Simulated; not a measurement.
# K2La2Ti2O8, a composed functional +U: a self-consistent calculation at fixed positions

Program: an electronic-structure code (development build), plane waves with its own PAW datasets. The cell is a slab in vacuum. It was generated, and needn't be a real material.

## Input

Lengths are in Å, energies in eV and positions fractional. Keys for the starting density, mixing and convergence are left out.

```yaml
crystal:
  lattice:
    - [3.881382, 0.0, 0.0]
    - [0.170101, 13.620315, 0.0]
    - [0.0, 0.0, 12.429936]
  atoms:
    - { symbol: K, position: [0.256124, 0.612648, 0.246915] }
    - { symbol: K, position: [0.768363, 0.402134, 0.074364] }
    - { symbol: La, position: [0.282192, 0.910149, 0.233263] }
    - { symbol: La, position: [0.75114, 0.110518, 0.077459] }
    - { symbol: Ti, position: [0.735518, 0.74107, 0.077355] }
    - { symbol: Ti, position: [0.255525, 0.256415, 0.242253] }
    - { symbol: O, position: [0.228347, 0.774421, 0.078257] }
    - { symbol: O, position: [0.767433, 0.779309, 0.225083] }
    - { symbol: O, position: [0.756599, 0.22888, 0.230502] }
    - { symbol: O, position: [0.242488, 0.228933, 0.072923] }
    - { symbol: O, position: [0.288868, 0.404323, 0.231511] }
    - { symbol: O, position: [0.777846, 0.616731, 0.079563] }
    - { symbol: O, position: [0.262187, 0.07097, 0.227005] }
    - { symbol: O, position: [0.755817, 0.938027, 0.06739] }
kpoints:
  mp_grid: { grid: [5, 2, 1], shift: [0.0, 0.5, 0.0] }
magnetization:
  spin_polarized: false
scf:
  occupations: { method: methfessel_paxton, width: 0.1341 }
  lower_state_search: "off"
hamiltonian:
  pseudopotentials: { kind: paw }
  xc: { exchange: { rpbe: 0.68, b88: 0.32 }, correlation: pbe }
  hubbard:
    projectors: all-electron-ortho-atomic
    sites: [{ species: Ti, l: d, u_eff: 4.71 }]
basis:
  ecutwfc: 420
```

## Result

- Free energy: -25180.2638 eV per cell, -1798.5903 eV per atom (its zero depends on the PAW datasets)
- Energy extrapolated to zero smearing: -25180.2638 eV per cell
- Valence electrons: 112
- k-points at the start of the run: 5
- Spin: not polarised

Electrons near each atom are the smooth valence density's integral over a sphere (radii in Å: K 1.40, La 1.40, Ti 1.40, O 0.95). The spheres may overlap, only waves up to 11 Å⁻¹ are summed, and the values aren't ionic charges.

| Atom | Electrons |
|---|---|
| K 1 | 7.83 |
| K 2 | 7.84 |
| La 3 | 8.24 |
| La 4 | 8.22 |
| Ti 5 | 11.91 |
| Ti 6 | 10.93 |
| O 7 | 5.69 |
| O 8 | 5.65 |
| O 9 | 5.71 |
| O 10 | 5.59 |
| O 11 | 5.52 |
| O 12 | 5.72 |
| O 13 | 5.61 |
| O 14 | 5.52 |

Eigenvalues of the Hubbard occupation matrices (for one spin):

- Ti 5 3d: 0.12 0.18 0.22 0.26 0.31
- Ti 6 3d: 0.12 0.15 0.20 0.26 0.31

Long-wave Fourier components of the smooth valence density, as its integral over the cell times exp(-iG·r), in electrons:

| h k l | d, Å | Re | Im |
|---|---|---|---|
| 0 1 0 | 13.620 | 6.99 | -0.10 |
| 0 0 1 | 12.430 | 53.4 | -78.8 |
| 0 1 1 | 9.181 | 0.40 | 0.67 |
| 0 1 -1 | 9.181 | 7.30 | 9.89 |
| 0 2 0 | 6.810 | -23.3 | -1.23 |
| 0 0 2 | 6.215 | -19.6 | -49.6 |
| 0 2 1 | 5.973 | -11.6 | 14.5 |
| 0 2 -1 | 5.973 | -11.9 | -18.5 |
| 0 1 2 | 5.654 | 3.73 | 6.48 |
| 0 1 -2 | 5.654 | -5.54 | 13.6 |
| 0 2 2 | 4.591 | 2.21 | 9.19 |
| 0 2 -2 | 4.591 | 5.11 | -13.9 |
| 0 3 0 | 4.540 | 2.32 | -0.68 |
| 0 3 1 | 4.264 | 5.16 | -10.8 |

This state isn't known to be the ground state.
